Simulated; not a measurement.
# La2Cu2Si2, revPBE: a self-consistent calculation at fixed positions

Program: an electronic-structure code (development build), plane waves with its own PAW datasets. The cell is a known structure type with other elements put in, then strained and with its atoms displaced. It was generated, and needn't be a real material.

## Input

Lengths are in Å, energies in eV and positions fractional. Keys for the starting density, mixing and convergence are left out.

```yaml
crystal:
  lattice:
    - [4.250651, -0.100461, -0.016947]
    - [-2.212327, 3.736279, -0.042897]
    - [-0.031488, -0.11021, 7.842843]
  atoms:
    - { symbol: La, position: [0.981043, 0.963761, 0.013094] }
    - { symbol: La, position: [0.997485, 0.006749, 0.507477] }
    - { symbol: Cu, position: [0.335675, 0.684498, 0.251322] }
    - { symbol: Cu, position: [0.701329, 0.362542, 0.749972] }
    - { symbol: Si, position: [0.331537, 0.665629, 0.749058] }
    - { symbol: Si, position: [0.674449, 0.343302, 0.252581] }
kpoints:
  mp_grid: { grid: [5, 5, 3], shift: [0.5, 0.5, 0.5] }
magnetization:
  spin_polarized: false
scf:
  occupations: { method: fermi_dirac }
  lower_state_search: "off"
hamiltonian:
  pseudopotentials: { kind: paw }
  xc: revpbe
basis:
  ecutwfc: 420
```

## Result

- Free energy: -27051.0388 eV per cell, -4508.5065 eV per atom (its zero depends on the PAW datasets)
- Energy extrapolated to zero smearing: -27051.0046 eV per cell
- Valence electrons: 68
- k-points at the start of the run: 38
- Spin: not polarised

Electrons near each atom are the smooth valence density's integral over a sphere (radii in Å: La 1.40, Cu 1.40, Si 1.40). The spheres may overlap, only waves up to 11 Å⁻¹ are summed, and the values aren't ionic charges.

| Atom | Electrons |
|---|---|
| La 1 | 8.25 |
| La 2 | 8.28 |
| Cu 3 | 18.70 |
| Cu 4 | 18.70 |
| Si 5 | 3.47 |
| Si 6 | 3.47 |

Long-wave Fourier components of the smooth valence density, as the integral over the cell of the density times exp(-iG·r), in electrons:

| h k l | d, Å | Re | Im |
|---|---|---|---|
| 0 0 1 | 7.840 | -0.25 | -0.32 |
| 0 0 2 | 3.920 | -24.6 | -1.25 |
| 1 -1 0 | 3.757 | -8.47 | -0.86 |
| 0 1 0 | 3.682 | -7.81 | 3.54 |
| 1 0 0 | 3.606 | -3.87 | 2.26 |
| 1 -1 1 | 3.397 | 22.8 | -0.29 |
| 1 -1 -1 | 3.379 | -22.6 | -1.51 |
| 0 1 -1 | 3.369 | -23.2 | 5.08 |
| 1 0 -1 | 3.303 | 24.9 | -2.44 |
| 0 1 1 | 3.297 | 23.0 | -2.75 |
| 1 0 1 | 3.249 | -24.8 | 3.57 |
| 0 1 -2 | 2.722 | 22.0 | -0.71 |
| 1 -1 2 | 2.721 | 22.5 | -0.66 |
| 1 -1 -2 | 2.704 | 22.8 | 1.33 |

This state isn't known to be the ground state.
